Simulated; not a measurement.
# Sb2Fe4O8, r2SCAN: a self-consistent calculation at fixed positions

Program: an electronic-structure code (development build), plane waves with its own PAW datasets. The cell is a known structure type with other elements put in, at an estimated volume. It was generated, and needn't be a real material.

## Input

Lengths are in Å, energies in eV and positions fractional. Keys for the starting density, mixing and convergence are left out.

```yaml
crystal:
  lattice:
    - [0.0, 4.52817639, 4.52817639]
    - [4.52817639, 0.0, 4.52817639]
    - [4.52817639, 4.52817639, 0.0]
  atoms:
    - { symbol: Sb, position: [0.0, 0.0, 0.0] }
    - { symbol: Sb, position: [0.25, 0.25, 0.25] }
    - { symbol: Fe, position: [0.625, 0.625, 0.625] }
    - { symbol: Fe, position: [0.125, 0.625, 0.625] }
    - { symbol: Fe, position: [0.625, 0.625, 0.125] }
    - { symbol: Fe, position: [0.625, 0.125, 0.625] }
    - { symbol: O, position: [0.38, 0.38, 0.38] }
    - { symbol: O, position: [0.39, 0.87, 0.87] }
    - { symbol: O, position: [0.38, 0.38, 0.86] }
    - { symbol: O, position: [0.87, 0.39, 0.87] }
    - { symbol: O, position: [0.86, 0.38, 0.38] }
    - { symbol: O, position: [0.87, 0.87, 0.87] }
    - { symbol: O, position: [0.38, 0.86, 0.38] }
    - { symbol: O, position: [0.87, 0.87, 0.39] }
kpoints:
  mp_grid: { grid: [4, 4, 4], shift: [0.0, 0.0, 0.0] }
magnetization:
  spin_polarized: false
scf:
  occupations: { method: gaussian, width: 0.1311 }
  lower_state_search: "off"
hamiltonian:
  pseudopotentials: { kind: paw }
  xc: r2scan
basis:
  ecutwfc: 500
```

## Result

- Free energy: -35478.4156 eV per cell, -2534.1725 eV per atom (its zero depends on the PAW datasets)
- Energy extrapolated to zero smearing: -35478.3645 eV per cell
- Valence electrons: 142
- k-points at the start of the run: 8
- Spin: not polarised

Electrons near each atom are the smooth valence density's integral over a sphere (radii in Å: Sb 1.40, Fe 1.40, O 0.95). The spheres may overlap, only waves up to 11 Å⁻¹ are summed, and the values aren't ionic charges.

| Atom | Electrons |
|---|---|
| Sb 1 | 13.30 |
| Sb 2 | 13.30 |
| Fe 3 | 15.22 |
| Fe 4 | 15.22 |
| Fe 5 | 15.22 |
| Fe 6 | 15.22 |
| O 7 | 5.63 |
| O 8 | 5.63 |
| O 9 | 5.63 |
| O 10 | 5.63 |
| O 11 | 5.63 |
| O 12 | 5.63 |
| O 13 | 5.63 |
| O 14 | 5.63 |

Long-wave Fourier components of the smooth valence density, as its integral over the cell times exp(-iG·r), in electrons:

| h k l | d, Å | Re | Im |
|---|---|---|---|
| 0 0 1 | 5.229 | -9.31 | 9.31 |
| 0 1 0 | 5.229 | -9.31 | 9.31 |
| 1 0 0 | 5.229 | -9.31 | 9.31 |
| 1 1 1 | 5.229 | -9.31 | -9.31 |
| 1 2 1 | 3.202 | 18.4 | 0.00 |
| 2 1 1 | 3.202 | 18.4 | 0.00 |
| 0 1 -1 | 3.202 | 18.4 | 0.00 |
| 1 0 -1 | 3.202 | 18.4 | 0.00 |
| 1 1 2 | 3.202 | 18.4 | 0.00 |
| 1 -1 0 | 3.202 | 18.4 | 0.00 |
| 0 1 2 | 2.731 | 23.0 | 23.0 |
| 0 2 1 | 2.731 | 23.0 | 23.0 |
| 1 0 2 | 2.731 | 23.0 | 23.0 |
| 1 2 2 | 2.731 | 23.0 | -23.0 |

This state isn't known to be the ground state.
